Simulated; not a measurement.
# Se4GeCdCu2, a composed functional: a self-consistent calculation at fixed positions

Program: an electronic-structure code (development build), plane waves with its own PAW datasets. The cell is a known structure type with other elements put in, at an estimated volume. It was generated, and needn't be a real material.

## Input

Lengths are in Å, energies in eV and positions fractional. Keys for the starting density, mixing and convergence are left out.

```yaml
crystal:
  lattice:
    - [0.0, 5.652276, 0.0]
    - [5.652276, 0.0, 0.0]
    - [2.826138, 2.826138, -5.429627]
  atoms:
    - { symbol: Se, position: [0.4, 0.4, 0.7358] }
    - { symbol: Se, position: [0.6, 0.1358, 0.2642] }
    - { symbol: Se, position: [0.8642, 0.8642, 0.7358] }
    - { symbol: Se, position: [0.1358, 0.6, 0.2642] }
    - { symbol: Ge, position: [0.5, 0.5, 0.0] }
    - { symbol: Cd, position: [0.0, 0.0, 0.0] }
    - { symbol: Cu, position: [0.75, 0.25, 0.5] }
    - { symbol: Cu, position: [0.25, 0.75, 0.5] }
kpoints:
  mp_grid: { grid: [4, 4, 4], shift: [0.0, 0.0, 0.0] }
magnetization:
  spin_polarized: false
scf:
  occupations: { method: fermi_dirac, width: 0.0197 }
  lower_state_search: "off"
hamiltonian:
  pseudopotentials: { kind: paw }
  xc: { exchange: r2scan, correlation: pbesol }
basis:
  ecutwfc: 500
```

## Result

- Free energy: -47796.8096 eV per cell, -5974.6012 eV per atom (its zero depends on the PAW datasets)
- Energy extrapolated to zero smearing: -47796.8096 eV per cell
- Valence electrons: 136
- k-points at the start of the run: 13
- Spin: not polarised

Electrons near each atom are the smooth valence density's integral over a sphere (radii in Å: Se 1.40, Ge 1.40, Cd 1.40, Cu 1.40). The spheres may overlap, only waves up to 11 Å⁻¹ are summed, and the values aren't ionic charges.

| Atom | Electrons |
|---|---|
| Se 1 | 15.28 |
| Se 2 | 15.28 |
| Se 3 | 15.28 |
| Se 4 | 15.28 |
| Ge 5 | 13.16 |
| Cd 6 | 18.78 |
| Cu 7 | 18.70 |
| Cu 8 | 18.70 |

Long-wave Fourier components of the smooth valence density, as its integral over the cell times exp(-iG·r), in electrons:

| h k l | d, Å | Re | Im |
|---|---|---|---|
| 0 0 1 | 5.430 | -10.2 | 0.00 |
| 0 1 0 | 5.014 | 0.99 | 0.00 |
| 0 1 1 | 5.014 | 0.99 | 0.00 |
| 1 0 0 | 5.014 | 0.99 | 0.00 |
| 1 0 1 | 5.014 | 0.99 | 0.00 |
| 1 1 1 | 3.997 | -5.26 | 0.00 |
| 1 -1 0 | 3.997 | -5.26 | 0.00 |
| 1 1 0 | 3.219 | 54.0 | 44.8 |
| 1 1 2 | 3.219 | 54.0 | -44.8 |
| 1 -1 1 | 3.219 | 54.0 | 44.8 |
| 1 -1 -1 | 3.219 | 54.0 | -44.8 |
| 0 1 2 | 3.048 | 7.96 | 0.00 |
| 0 1 -1 | 3.048 | 7.96 | 0.00 |
| 1 0 2 | 3.048 | 7.96 | 0.00 |

This state isn't known to be the ground state.
